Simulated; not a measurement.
# Y4As8Ni4, PBEsol: a self-consistent calculation at fixed positions

Program: an electronic-structure code (development build), plane waves with its own PAW datasets. The cell is a known structure type with other elements put in, then strained and with its atoms displaced. It was generated, and needn't be a real material.

## Input

Lengths are in Å, energies in eV and positions fractional. Keys for the starting density, mixing and convergence are left out.

```yaml
crystal:
  lattice:
    - [5.950084, -0.053322, 0.061143]
    - [-0.033279, 3.709525, 0.000407]
    - [0.135853, 0.001448, 13.308081]
  atoms:
    - { symbol: "Y", position: [0.020755, 0.27709, 0.16754] }
    - { symbol: "Y", position: [0.505785, 0.784289, 0.671298] }
    - { symbol: "Y", position: [0.51803, 0.268734, 0.331426] }
    - { symbol: "Y", position: [0.01163, 0.745136, 0.831279] }
    - { symbol: As, position: [0.131491, 0.259594, 0.695017] }
    - { symbol: As, position: [0.362902, 0.746006, 0.193936] }
    - { symbol: As, position: [0.65056, 0.232948, 0.823027] }
    - { symbol: As, position: [0.8386, 0.752751, 0.308643] }
    - { symbol: Ni, position: [0.006066, 0.258898, 0.411739] }
    - { symbol: Ni, position: [0.472075, 0.767652, 0.919099] }
    - { symbol: Ni, position: [0.564025, 0.249153, 0.0913] }
    - { symbol: Ni, position: [0.971069, 0.721822, 0.579365] }
    - { symbol: As, position: [0.205439, 0.236297, 0.970574] }
    - { symbol: As, position: [0.314234, 0.701205, 0.462933] }
    - { symbol: As, position: [0.712007, 0.219905, 0.537919] }
    - { symbol: As, position: [0.827905, 0.769392, 0.051255] }
kpoints:
  mp_grid: { grid: [3, 5, 2], shift: [0.0, 0.5, 0.5] }
magnetization:
  spin_polarized: false
scf:
  occupations: { method: gaussian, width: 0.0109 }
  lower_state_search: "off"
hamiltonian:
  pseudopotentials: { kind: paw }
  xc: pbesol
basis:
  ecutwfc: 420
```

## Result

- Free energy: -76913.7452 eV per cell, -4807.1091 eV per atom (its zero depends on the PAW datasets)
- Energy extrapolated to zero smearing: -76913.7448 eV per cell
- Valence electrons: 236
- k-points at the start of the run: 15
- Spin: not polarised

Electrons near each atom are the smooth valence density's integral over a sphere (radii in Å: Y 1.40, As 1.40, Ni 1.38). The spheres may overlap, only waves up to 11 Å⁻¹ are summed, and the values aren't ionic charges.

| Atom | Electrons |
|---|---|
| Y 1 | 9.20 |
| Y 2 | 9.04 |
| Y 3 | 9.23 |
| Y 4 | 9.11 |
| As 5 | 14.22 |
| As 6 | 14.22 |
| As 7 | 14.22 |
| As 8 | 14.27 |
| Ni 9 | 17.56 |
| Ni 10 | 17.61 |
| Ni 11 | 17.58 |
| Ni 12 | 17.59 |
| As 13 | 14.13 |
| As 14 | 14.05 |
| As 15 | 14.20 |
| As 16 | 14.16 |

Long-wave Fourier components of the smooth valence density, as its integral over the cell times exp(-iG·r), in electrons:

| h k l | d, Å | Re | Im |
|---|---|---|---|
| 0 0 1 | 13.306 | 1.06 | -4.10 |
| 0 0 2 | 6.653 | 21.8 | -0.91 |
| 1 0 0 | 5.948 | 2.44 | 7.35 |
| 1 0 1 | 5.472 | -28.7 | -0.56 |
| 1 0 -1 | 5.389 | -36.8 | -3.76 |
| 1 0 2 | 4.480 | 6.29 | -2.64 |
| 0 0 3 | 4.435 | -3.87 | -0.92 |
| 1 0 -2 | 4.390 | -2.83 | 4.63 |
| 0 1 0 | 3.709 | -0.92 | -0.70 |
| 1 0 3 | 3.591 | 14.3 | -9.18 |
| 0 1 1 | 3.573 | 8.22 | 3.00 |
| 0 1 -1 | 3.572 | 7.00 | -5.24 |
| 1 0 -3 | 3.521 | 9.34 | 3.32 |
| 0 0 4 | 3.326 | -15.5 | -2.61 |

This state isn't known to be the ground state.
